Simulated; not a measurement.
# Na8I4Br4Te, a composed functional: a self-consistent calculation at fixed positions

Program: an electronic-structure code (development build), plane waves with its own PAW datasets. The cell is a crystal's, with a point defect. It was generated, and needn't be a real material.

## Input

Lengths are in Å, energies in eV and positions fractional. Keys for the starting density, mixing and convergence are left out.

```yaml
crystal:
  lattice:
    - [4.553853, 2.373121, -7.542904]
    - [-0.195335, 7.612543, 0.127422]
    - [4.554013, -2.602324, 7.460804]
  atoms:
    - { symbol: Na, position: [0.370334, 0.769965, 0.61861] }
    - { symbol: Na, position: [0.858585, 0.787891, 0.10849] }
    - { symbol: Na, position: [0.387309, 0.778609, 0.107364] }
    - { symbol: Na, position: [0.9351, 0.770581, 0.613512] }
    - { symbol: Na, position: [0.188346, 0.260296, 0.903214] }
    - { symbol: Na, position: [0.621309, 0.258692, 0.407588] }
    - { symbol: Na, position: [0.145562, 0.211539, 0.387215] }
    - { symbol: Na, position: [0.654195, 0.227144, 0.901372] }
    - { symbol: I, position: [0.248455, 0.537638, 0.284784] }
    - { symbol: I, position: [0.761173, 0.495838, 0.761073] }
    - { symbol: I, position: [0.251984, 0.480428, 0.737087] }
    - { symbol: I, position: [0.76749, 0.527244, 0.269182] }
    - { symbol: Br, position: [0.00239, 0.961491, 0.975953] }
    - { symbol: Br, position: [0.522257, 0.00361, 0.513635] }
    - { symbol: Br, position: [0.045226, 0.985509, 0.529444] }
    - { symbol: Br, position: [0.524188, 0.000476, 0.034238] }
    - { symbol: Te, position: [0.47263, 0.356099, 0.649033] }
kpoints:
  mp_grid: { grid: [3, 3, 3], shift: [0.0, 0.5, 0.0] }
magnetization:
  spin_polarized: false
scf:
  occupations: { method: fermi_dirac, width: 0.0143 }
  lower_state_search: "off"
hamiltonian:
  pseudopotentials: { kind: paw }
  xc: { exchange: r2scan, correlation: pbe }
basis:
  ecutwfc: 500
```

## Result

- Free energy: -60200.7102 eV per cell, -3541.2182 eV per atom (its zero depends on the PAW datasets)
- Energy extrapolated to zero smearing: -60200.7102 eV per cell
- Valence electrons: 184
- k-points at the start of the run: 14
- Spin: not polarised

Electrons near each atom are the smooth valence density's integral over a sphere (radii in Å: Na 1.40, I 1.40, Br 1.40, Te 1.40). The spheres may overlap, only waves up to 11 Å⁻¹ are summed, and the values aren't ionic charges.

| Atom | Electrons |
|---|---|
| Na 1 | 8.25 |
| Na 2 | 8.18 |
| Na 3 | 8.18 |
| Na 4 | 8.28 |
| Na 5 | 8.17 |
| Na 6 | 8.20 |
| Na 7 | 8.21 |
| Na 8 | 8.48 |
| I 9 | 15.17 |
| I 10 | 15.25 |
| I 11 | 15.35 |
| I 12 | 15.15 |
| Br 13 | 6.13 |
| Br 14 | 6.23 |
| Br 15 | 6.18 |
| Br 16 | 6.16 |
| Te 17 | 14.66 |

Long-wave Fourier components of the smooth valence density, as its integral over the cell times exp(-iG·r), in electrons:

| h k l | d, Å | Re | Im |
|---|---|---|---|
| 1 0 0 | 7.848 | -13.4 | -6.04 |
| 0 0 1 | 7.734 | -13.4 | 13.6 |
| 1 0 -1 | 7.542 | 1.85 | 18.0 |
| 0 1 0 | 7.258 | -38.0 | -5.54 |
| 1 1 -1 | 6.246 | 4.45 | -16.0 |
| 0 1 -1 | 5.912 | -5.19 | 14.1 |
| 1 1 0 | 5.646 | 4.48 | 17.0 |
| 1 -1 0 | 5.060 | 8.02 | -14.4 |
| 0 1 1 | 4.834 | 24.0 | -1.55 |
| 1 -1 -1 | 4.588 | -11.7 | -0.78 |
| 1 0 1 | 4.549 | 9.10 | 0.34 |
| 2 0 -1 | 4.432 | -7.11 | -6.45 |
| 1 0 -2 | 4.370 | 3.01 | -11.3 |
| 1 1 -2 | 4.330 | -9.03 | 7.04 |

This state isn't known to be the ground state.
